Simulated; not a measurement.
# SrP2O8, r2SCAN: a self-consistent calculation at fixed positions

Program: an electronic-structure code (development build), plane waves with its own PAW datasets. The cell is a crystal's, with a point defect. It was generated, and needn't be a real material.

## Input

Lengths are in Å, energies in eV and positions fractional. Keys for the starting density, mixing and convergence are left out.

```yaml
crystal:
  lattice:
    - [4.07397, 2.622757, -0.02254]
    - [3.998707, -2.505992, -0.076608]
    - [0.627284, -0.070483, -7.469617]
  atoms:
    - { symbol: Sr, position: [0.002787, 0.002624, 0.504844] }
    - { symbol: P, position: [0.370683, 0.363763, 0.791036] }
    - { symbol: P, position: [0.635757, 0.63577, 0.202979] }
    - { symbol: O, position: [0.230127, 0.229893, 0.954724] }
    - { symbol: O, position: [0.772095, 0.765805, 0.046785] }
    - { symbol: O, position: [0.316151, 0.312446, 0.603187] }
    - { symbol: O, position: [0.696759, 0.685015, 0.398574] }
    - { symbol: O, position: [0.733283, 0.235389, 0.812744] }
    - { symbol: O, position: [0.768957, 0.272689, 0.186899] }
    - { symbol: O, position: [0.276685, 0.76073, 0.187541] }
    - { symbol: O, position: [0.241242, 0.729868, 0.807801] }
kpoints:
  mp_grid: { grid: [4, 4, 3], shift: [0.0, 0.0, 0.0] }
magnetization:
  spin_polarized: false
scf:
  occupations: { method: fermi_dirac }
  lower_state_search: "off"
hamiltonian:
  pseudopotentials: { kind: paw }
  xc: r2scan
basis:
  ecutwfc: 500
```

## Result

- Free energy: -9618.2443 eV per cell, -874.3858 eV per atom (its zero depends on the PAW datasets)
- Energy extrapolated to zero smearing: -9618.0043 eV per cell
- Valence electrons: 68
- k-points at the start of the run: 26
- Spin: not polarised

Electrons near each atom are the smooth valence density's integral over a sphere (radii in Å: Sr 1.40, P 1.39, O 0.95). The spheres may overlap, only waves up to 11 Å⁻¹ are summed, and the values aren't ionic charges.

| Atom | Electrons |
|---|---|
| Sr 1 | 7.93 |
| P 2 | 9.16 |
| P 3 | 9.30 |
| O 4 | 5.61 |
| O 5 | 5.70 |
| O 6 | 5.87 |
| O 7 | 5.78 |
| O 8 | 5.64 |
| O 9 | 5.68 |
| O 10 | 5.65 |
| O 11 | 5.68 |

Long-wave Fourier components of the smooth valence density, as its integral over the cell times exp(-iG·r), in electrons:

| h k l | d, Å | Re | Im |
|---|---|---|---|
| 0 0 1 | 7.460 | 4.34 | 0.36 |
| 1 0 0 | 4.383 | -0.16 | 0.13 |
| 0 1 0 | 4.262 | -0.60 | -0.08 |
| 1 1 0 | 4.017 | 8.31 | -0.60 |
| 1 0 1 | 3.837 | 9.31 | 0.01 |
| 0 1 1 | 3.816 | 9.22 | 0.44 |
| 0 0 2 | 3.730 | -1.12 | -0.85 |
| 1 0 -1 | 3.724 | -14.2 | 0.38 |
| 1 1 1 | 3.688 | -13.5 | 0.23 |
| 0 1 -1 | 3.595 | -13.6 | -0.37 |
| 1 1 -1 | 3.402 | 9.14 | -0.89 |
| 0 1 2 | 2.908 | 4.37 | -0.24 |
| 1 0 2 | 2.890 | 4.02 | 0.28 |
| 1 1 2 | 2.875 | -13.1 | -0.37 |

This state isn't known to be the ground state.
